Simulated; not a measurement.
# GeAuSc, a composed functional: a self-consistent calculation at fixed positions

Program: an electronic-structure code (development build), plane waves with its own PAW datasets. The cell is a known structure type with other elements put in, at an estimated volume. It was generated, and needn't be a real material.

## Input

Lengths are in Å, energies in eV and positions fractional. Keys for the starting density, mixing and convergence are left out.

```yaml
crystal:
  lattice:
    - [0.0, 3.115464, 3.115464]
    - [3.115464, 0.0, 3.115464]
    - [3.115464, 3.115464, 0.0]
  atoms:
    - { symbol: Ge, position: [0.0, 0.0, 0.0] }
    - { symbol: Au, position: [0.75, 0.75, 0.75] }
    - { symbol: Sc, position: [0.5, 0.5, 0.5] }
kpoints:
  mp_grid: { grid: [3, 3, 3], shift: [0, 0, 0] }
magnetization:
  spin_polarized: false
scf:
  occupations: { method: gaussian, width: 0.125 }
hamiltonian:
  pseudopotentials: { kind: paw }
  xc: { exchange: pbe, correlation: pbe, exx: { coeff: 0.106 } }
basis:
  ecutwfc: 420
```

## Result

The hybrid ran on the mesh above. Its free energy and density were then corrected to a 5×5×5 mesh, by adding the change that a PBE run showed between the two meshes.

- Free energy: -19582.7818 eV per cell, -6527.5939 eV per atom (its zero depends on the PAW datasets)
- Valence electrons: 44
- k-points at the start of the run: 4
- Spin: not polarised

Electrons near each atom are the smooth valence density's integral over a sphere (radii in Å: Ge 1.40, Au 1.40, Sc 1.40). The spheres may overlap, only waves up to 11 Å⁻¹ are summed, and the values aren't ionic charges.

| Atom | Electrons |
|---|---|
| Ge 1 | 12.96 |
| Au 2 | 18.08 |
| Sc 3 | 9.62 |

Long-wave Fourier components of the smooth valence density, as the integral over the cell of the density times exp(-iG·r), in electrons:

| h k l | d, Å | Re | Im |
|---|---|---|---|
| 0 0 1 | 3.597 | 3.42 | 13.5 |
| 0 1 0 | 3.597 | 3.42 | 13.5 |
| 1 0 0 | 3.597 | 3.42 | 13.5 |
| 1 1 1 | 3.597 | 3.42 | -13.5 |
| 0 1 1 | 3.115 | 4.27 | 0.00 |
| 1 0 1 | 3.115 | 4.27 | 0.00 |
| 1 1 0 | 3.115 | 4.27 | 0.00 |
| 0 1 -1 | 2.203 | 20.5 | 0.00 |
| 1 0 -1 | 2.203 | 20.5 | 0.00 |
| 1 1 2 | 2.203 | 20.5 | 0.00 |
| 1 -1 0 | 2.203 | 20.5 | 0.00 |
| 1 2 1 | 2.203 | 20.5 | 0.00 |
| 2 1 1 | 2.203 | 20.5 | 0.00 |
| 0 1 2 | 1.879 | 3.18 | -6.15 |

This state isn't known to be the ground state.
